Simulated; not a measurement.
# CoScO3, a composed functional: a self-consistent calculation at fixed positions

Program: an electronic-structure code (development build), plane waves with its own PAW datasets. The cell is a known structure type with other elements put in, then strained and with its atoms displaced. It was generated, and needn't be a real material.

## Input

Lengths are in Å, energies in eV and positions fractional. Keys for the starting density, mixing and convergence are left out.

```yaml
crystal:
  lattice:
    - [3.511645, -0.00822, 0.023536]
    - [-0.00822, 3.568408, 0.053819]
    - [0.023536, 0.053819, 3.643188]
  atoms:
    - { symbol: Co, position: [0.492075, 0.508042, 0.475487] }
    - { symbol: Sc, position: [0.998686, 0.939127, 0.933768] }
    - { symbol: O, position: [0.529522, 0.483927, 0.023516] }
    - { symbol: O, position: [0.02794, 0.479067, 0.486447] }
    - { symbol: O, position: [0.522371, 0.974575, 0.519821] }
kpoints:
  mp_grid: { grid: [3, 3, 3], shift: [0, 0, 0] }
magnetization:
  spin_polarized: false
scf:
  occupations: { method: gaussian, width: 0.1177 }
hamiltonian:
  pseudopotentials: { kind: paw }
  xc:
    exchange: pbe
    correlation: pbe
    exx: { coeff: 0.242, omega: 0.21 }
basis:
  ecutwfc: 420
```

## Result

The hybrid ran on the mesh above. Its free energy and density were then corrected to a 5×5×5 mesh, by adding the change that a PBE run showed between the two meshes.

- Free energy: -8963.1436 eV per cell, -1792.6287 eV per atom (its zero depends on the PAW datasets)
- Valence electrons: 46
- k-points at the start of the run: 14
- Spin: not polarised

Electrons near each atom are the smooth valence density's integral over a sphere (radii in Å: Co 1.39, Sc 1.40, O 0.95). The spheres may overlap, only waves up to 11 Å⁻¹ are summed, and the values aren't ionic charges.

| Atom | Electrons |
|---|---|
| Co 1 | 19.91 |
| Sc 2 | 9.29 |
| O 3 | 5.88 |
| O 4 | 5.94 |
| O 5 | 5.90 |

Long-wave Fourier components of the smooth valence density, as the integral over the cell of the density times exp(-iG·r), in electrons:

| h k l | d, Å | Re | Im |
|---|---|---|---|
| 0 0 1 | 3.642 | -11.9 | 0.33 |
| 0 1 0 | 3.567 | -11.9 | 2.97 |
| 1 0 0 | 3.511 | -11.2 | 0.16 |
| 0 1 1 | 2.587 | 11.0 | 6.06 |
| 1 0 1 | 2.545 | 12.0 | 5.19 |
| 1 0 -1 | 2.511 | 12.2 | -2.16 |
| 0 1 -1 | 2.511 | 12.6 | -4.43 |
| 1 -1 0 | 2.509 | 12.3 | 0.49 |
| 1 1 0 | 2.496 | 12.1 | 1.77 |
| 1 1 1 | 2.089 | 2.74 | 0.58 |
| 1 -1 -1 | 2.077 | 2.42 | -4.75 |
| 1 -1 1 | 2.055 | 3.56 | -5.69 |
| 1 1 -1 | 2.030 | 3.80 | 1.67 |
| 0 0 2 | 1.821 | 18.4 | 4.27 |

This state isn't known to be the ground state. Spin polarisation was switched off, and a magnetic state may lie much lower.
